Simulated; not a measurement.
# GdP, r2SCAN +U with spin-orbit coupling: a self-consistent calculation at fixed positions

Program: an electronic-structure code (development build), plane waves with its own PAW datasets. The cell is a known structure type with other elements put in, at an estimated volume. It was generated, and needn't be a real material.

## Input

Lengths are in Å, energies in eV and positions fractional. Keys for the starting density, mixing and convergence are left out.

```yaml
crystal:
  lattice:
    - [0.0, 2.88662444, 2.88662444]
    - [2.88662444, 0.0, 2.88662444]
    - [2.88662444, 2.88662444, 0.0]
  atoms:
    - { symbol: Gd, position: [0.0, 0.0, 0.0] }
    - { symbol: P, position: [0.5, 0.5, 0.5] }
kpoints:
  mp_grid: { grid: [5, 5, 5], shift: [0.0, 0.0, 0.0] }
magnetization:
  noncollinear: true
  spin_orbit: true
scf:
  occupations: { method: fermi_dirac, width: 0.0444 }
hamiltonian:
  pseudopotentials: { kind: paw_fr }
  xc: r2scan
  hubbard:
    projectors: all-electron-ortho-atomic
    sites: [{ species: Gd, l: f, u_eff: 6.6 }]
basis:
  ecutwfc: 500
```

## Result

- Free energy: -10080.2451 eV per cell, -5040.1226 eV per atom (its zero depends on the PAW datasets)
- Energy extrapolated to zero smearing: -10080.2358 eV per cell
- Valence electrons: 23
- k-points at the start of the run: 63 (the crystal's symmetry wasn't imposed)
- Spin: spinor wavefunctions, with every site's spin moment under 0.01 μB

Electrons near each atom are the smooth valence density's integral over a sphere (radii in Å: Gd 1.40, P 1.39). The spheres may overlap, only waves up to 11 Å⁻¹ are summed, and the values aren't ionic charges.

| Atom | Electrons |
|---|---|
| Gd 1 | 15.88 |
| P 2 | 4.54 |

Eigenvalues of the Hubbard occupation matrices (spin and orbital together):

- Gd 1 4f: 0.00 0.00 0.00 0.00 0.00 0.00 0.83 0.83 0.98 0.98 0.99 0.99 1.00 1.00

Long-wave Fourier components of the smooth valence density, as its integral over the cell times exp(-iG·r), in electrons:

| h k l | d, Å | Re | Im |
|---|---|---|---|
| 0 1 0 | 3.333 | 9.21 | 0.00 |
| 1 0 0 | 3.333 | 9.21 | 0.00 |
| 0 0 1 | 3.333 | 9.21 | 0.00 |
| 1 1 1 | 3.333 | 9.24 | 0.00 |
| 0 1 1 | 2.887 | 11.9 | 0.00 |
| 1 0 1 | 2.887 | 11.9 | 0.00 |
| 1 1 0 | 2.887 | 11.9 | 0.00 |
| 1 -1 0 | 2.041 | 7.21 | 0.00 |
| 0 1 -1 | 2.041 | 7.21 | 0.00 |
| 1 0 -1 | 2.041 | 7.21 | 0.00 |
| 1 1 2 | 2.041 | 7.20 | 0.00 |
| 1 2 1 | 2.041 | 7.20 | 0.00 |
| 2 1 1 | 2.041 | 7.20 | 0.00 |
| 1 -1 1 | 1.741 | 5.30 | 0.00 |

A later search on this cell and these settings reached a lower state, so the state above isn't the ground state.
